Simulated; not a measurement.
# ErS2Rb, LDA +U: a self-consistent calculation at fixed positions

Program: an electronic-structure code (development build), plane waves with its own PAW datasets. The cell is a slab in vacuum. It was generated, and needn't be a real material.

## Input

Lengths are in Å, energies in eV and positions fractional. Keys for the starting density, mixing and convergence are left out.

```yaml
crystal:
  lattice:
    - [8.122401, 0.0, 0.0]
    - [-0.989197, -3.962676, 0.0]
    - [0.0, 0.0, 10.763983]
  symmetry: { detect: false, time_reversal: true }
  atoms:
    - { symbol: Er, position: [0.427779, 0.938578, 0.272406], spin: 3.0 }
    - { symbol: S, position: [0.652484, 0.589758, 0.201632] }
    - { symbol: S, position: [0.312275, 0.80569, 0.034967] }
    - { symbol: Rb, position: [0.971602, 0.127001, 0.109635] }
kpoints:
  mp_grid: { grid: [3, 5, 1], shift: [0.0, 0.0, 0.0] }
magnetization:
  spin_polarized: true
scf:
  occupations: { method: fermi_dirac }
  lower_state_search: standard
hamiltonian:
  pseudopotentials: { kind: paw }
  xc: lda
  hubbard:
    projectors: all-electron-ortho-atomic
    sites: [{ species: Er, l: f, u_eff: 4.7 }]
basis:
  ecutwfc: 420
```

## Result

- Free energy: -16773.4902 eV per cell, -4193.3726 eV per atom (its zero depends on the PAW datasets)
- Energy extrapolated to zero smearing: -16773.4269 eV per cell
- Valence electrons: 43
- k-points at the start of the run: 8
- Spin: collinear
- Total spin moment of the cell: about 2.7 μB

Electrons near each atom are the smooth valence density's integral over a sphere (radii in Å: Er 1.40, S 1.32, Rb 1.40). The spheres may overlap, only waves up to 11 Å⁻¹ are summed, and the values aren't ionic charges. The spin moments are the program's own, from other spheres that don't overlap.

| Atom | Electrons | Spin moment, μB |
|---|---|---|
| Er 1 | 19.92 | 2.40 |
| S 2 | 5.17 | 0.04 |
| S 3 | 5.02 | 0.17 |
| Rb 4 | 7.44 | 0.00 |

Eigenvalues of the Hubbard occupation matrices (spin up; spin down):

- Er 1 4f: 1.00 1.00 1.00 1.00 1.00 1.00 1.00; 0.00 0.00 0.62 1.00 1.00 1.00 1.00

Long-wave Fourier components of the smooth valence density, as the integral over the cell of the density times exp(-iG·r), in electrons:

| h k l | d, Å | Re | Im |
|---|---|---|---|
| 0 0 1 | 10.764 | 11.0 | -32.8 |
| 1 0 0 | 7.881 | -15.9 | -7.94 |
| 1 0 1 | 6.359 | 0.53 | 14.6 |
| 1 0 -1 | 6.359 | 9.43 | -17.6 |
| 0 0 2 | 5.382 | -16.4 | -6.41 |
| 1 0 2 | 4.444 | 20.2 | -6.98 |
| 1 0 -2 | 4.444 | 13.7 | 9.33 |
| 0 1 0 | 3.963 | 17.4 | 8.07 |
| 1 -1 0 | 3.944 | -13.8 | 2.07 |
| 2 0 0 | 3.940 | 11.5 | 14.0 |
| 0 1 1 | 3.719 | 7.37 | -14.6 |
| 0 1 -1 | 3.719 | -5.32 | 14.7 |
| 1 -1 1 | 3.704 | 2.37 | 15.1 |
| 1 -1 -1 | 3.704 | 1.61 | -8.63 |

This state isn't known to be the ground state. An open f shell has many self-consistent states, and a run often ends in a higher one.
